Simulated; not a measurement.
# PtK2Br6, r2SCAN: a self-consistent calculation at fixed positions

Program: an electronic-structure code (development build), plane waves with its own PAW datasets. The cell is strained, with displaced atoms. It was generated, and needn't be a real material.

## Input

Lengths are in Å, energies in eV and positions fractional. Keys for the starting density, mixing and convergence are left out.

```yaml
crystal:
  lattice:
    - [0.015016, 5.148154, 5.041643]
    - [5.190587, -0.07581, 5.13247]
    - [5.154446, 5.202839, -0.039669]
  atoms:
    - { symbol: Pt, position: [0.987591, 0.996374, 0.99423] }
    - { symbol: K, position: [0.233276, 0.242035, 0.278464] }
    - { symbol: K, position: [0.762367, 0.754752, 0.734942] }
    - { symbol: Br, position: [0.759354, 0.243193, 0.241517] }
    - { symbol: Br, position: [0.237184, 0.771624, 0.243973] }
    - { symbol: Br, position: [0.241372, 0.773478, 0.752301] }
    - { symbol: Br, position: [0.747822, 0.262831, 0.751203] }
    - { symbol: Br, position: [0.231989, 0.257478, 0.746399] }
    - { symbol: Br, position: [0.765158, 0.755678, 0.243787] }
kpoints:
  mp_grid: { grid: [3, 3, 3], shift: [0.0, 0.0, 0.0] }
magnetization:
  spin_polarized: false
scf:
  occupations: { method: fermi_dirac }
  lower_state_search: "off"
hamiltonian:
  pseudopotentials: { kind: paw }
  xc: r2scan
basis:
  ecutwfc: 500
```

## Result

- Free energy: -32388.9510 eV per cell, -3598.7723 eV per atom (its zero depends on the PAW datasets)
- Energy extrapolated to zero smearing: -32388.9502 eV per cell
- Valence electrons: 78
- k-points at the start of the run: 14
- Spin: not polarised

Electrons near each atom are the smooth valence density's integral over a sphere (radii in Å: Pt 1.40, K 1.40, Br 1.40). The spheres may overlap, only waves up to 11 Å⁻¹ are summed, and the values aren't ionic charges.

| Atom | Electrons |
|---|---|
| Pt 1 | 16.98 |
| K 2 | 7.79 |
| K 3 | 7.78 |
| Br 4 | 6.08 |
| Br 5 | 6.04 |
| Br 6 | 6.15 |
| Br 7 | 6.07 |
| Br 8 | 6.07 |
| Br 9 | 6.18 |

Long-wave Fourier components of the smooth valence density, as the integral over the cell of the density times exp(-iG·r), in electrons:

| h k l | d, Å | Re | Im |
|---|---|---|---|
| 0 1 0 | 6.038 | 17.5 | 0.21 |
| 0 0 1 | 5.981 | 14.3 | 0.66 |
| 1 1 1 | 5.921 | 17.6 | 1.98 |
| 1 0 0 | 5.897 | 19.0 | 1.22 |
| 1 0 1 | 5.212 | 11.1 | 2.05 |
| 0 1 1 | 5.165 | 11.2 | 0.60 |
| 1 1 0 | 5.106 | 11.1 | 0.31 |
| 0 1 -1 | 3.694 | 16.2 | 1.44 |
| 1 -1 0 | 3.676 | 16.4 | -0.48 |
| 1 1 2 | 3.662 | 16.0 | 2.06 |
| 1 2 1 | 3.649 | 16.2 | 1.76 |
| 1 0 -1 | 3.613 | 15.9 | 1.73 |
| 2 1 1 | 3.602 | 16.0 | 2.27 |
| 1 -1 1 | 3.163 | 9.94 | 0.93 |

This state isn't known to be the ground state.
